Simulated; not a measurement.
# Gd3Pd3Cd3, r2SCAN +U: a self-consistent calculation at fixed positions

Program: an electronic-structure code (development build), plane waves with its own PAW datasets. The cell is strained, with displaced atoms. It was generated, and needn't be a real material.

## Input

Lengths are in Å, energies in eV and positions fractional. Keys for the starting density, mixing and convergence are left out.

```yaml
crystal:
  lattice:
    - [3.847933, 6.735633, -0.026654]
    - [-3.805906, 6.711369, -0.03714]
    - [0.005418, -0.019032, 3.935667]
  atoms:
    - { symbol: Gd, position: [0.59612, 0.401163, 0.007704], spin: 7.0 }
    - { symbol: Gd, position: [0.400038, 0.008934, 0.978812], spin: 7.0 }
    - { symbol: Gd, position: [0.002654, 0.599464, 0.99309], spin: 7.0 }
    - { symbol: Pd, position: [0.998318, 0.000788, 0.002759], spin: 1.0 }
    - { symbol: Pd, position: [0.654245, 0.668832, 0.485276], spin: 1.0 }
    - { symbol: Pd, position: [0.342585, 0.329748, 0.502151], spin: 1.0 }
    - { symbol: Cd, position: [0.255694, 0.744591, 0.488749], spin: 0.0 }
    - { symbol: Cd, position: [0.752085, 0.995071, 0.494145], spin: 0.0 }
    - { symbol: Cd, position: [0.001855, 0.255774, 0.506789], spin: 0.0 }
kpoints:
  mp_grid: { grid: [3, 3, 5], shift: [0.0, 0.0, 0.0] }
magnetization:
  spin_polarized: true
scf:
  occupations: { method: fermi_dirac }
hamiltonian:
  pseudopotentials: { kind: paw }
  xc: r2scan
  hubbard:
    projectors: atomic
    sites: [{ species: Gd, l: f, u: 7.93, j: 0.88 }]
basis:
  ecutwfc: 500
```

## Result

- Free energy: -73806.2203 eV per cell, -8200.6911 eV per atom (its zero depends on the PAW datasets)
- Energy extrapolated to zero smearing: -73806.1222 eV per cell
- Valence electrons: 168
- k-points at the start of the run: 23
- Spin: collinear
- Total spin moment of the cell: about 23.4 μB

Electrons near each atom are the smooth valence density's integral over a sphere (radii in Å: Gd 1.40, Pd 1.40, Cd 1.40). The spheres may overlap, only waves up to 11 Å⁻¹ are summed, and the values aren't ionic charges. The spin moments are the program's own, from other spheres that don't overlap.

| Atom | Electrons | Spin moment, μB |
|---|---|---|
| Gd 1 | 15.63 | 7.24 |
| Gd 2 | 15.62 | 7.24 |
| Gd 3 | 15.60 | 7.27 |
| Pd 4 | 17.39 | 0.02 |
| Pd 5 | 17.33 | -0.04 |
| Pd 6 | 17.36 | -0.03 |
| Cd 7 | 18.86 | 0.03 |
| Cd 8 | 18.86 | 0.03 |
| Cd 9 | 18.84 | 0.03 |

Long-wave Fourier components of the smooth valence density, as its integral over the cell times exp(-iG·r), in electrons:

| h k l | d, Å | Re | Im |
|---|---|---|---|
| 1 1 0 | 6.723 | 8.44 | 1.03 |
| 1 0 0 | 6.670 | 6.02 | -0.78 |
| 0 1 0 | 6.634 | 7.67 | -0.41 |
| 0 0 1 | 3.936 | -23.2 | -0.75 |
| 2 1 0 | 3.878 | 8.42 | -4.13 |
| 1 2 0 | 3.857 | 7.50 | 7.52 |
| 1 -1 0 | 3.827 | 10.4 | 5.88 |
| 1 1 -1 | 3.411 | 3.23 | 4.17 |
| 0 1 -1 | 3.395 | 2.14 | -2.30 |
| 1 0 -1 | 3.393 | 3.89 | -0.64 |
| 1 0 1 | 3.386 | 7.58 | 0.82 |
| 1 1 1 | 3.382 | 4.15 | -1.95 |
| 0 1 1 | 3.374 | 6.78 | 0.30 |
| 2 2 0 | 3.362 | 2.67 | 0.37 |

This state isn't known to be the ground state.
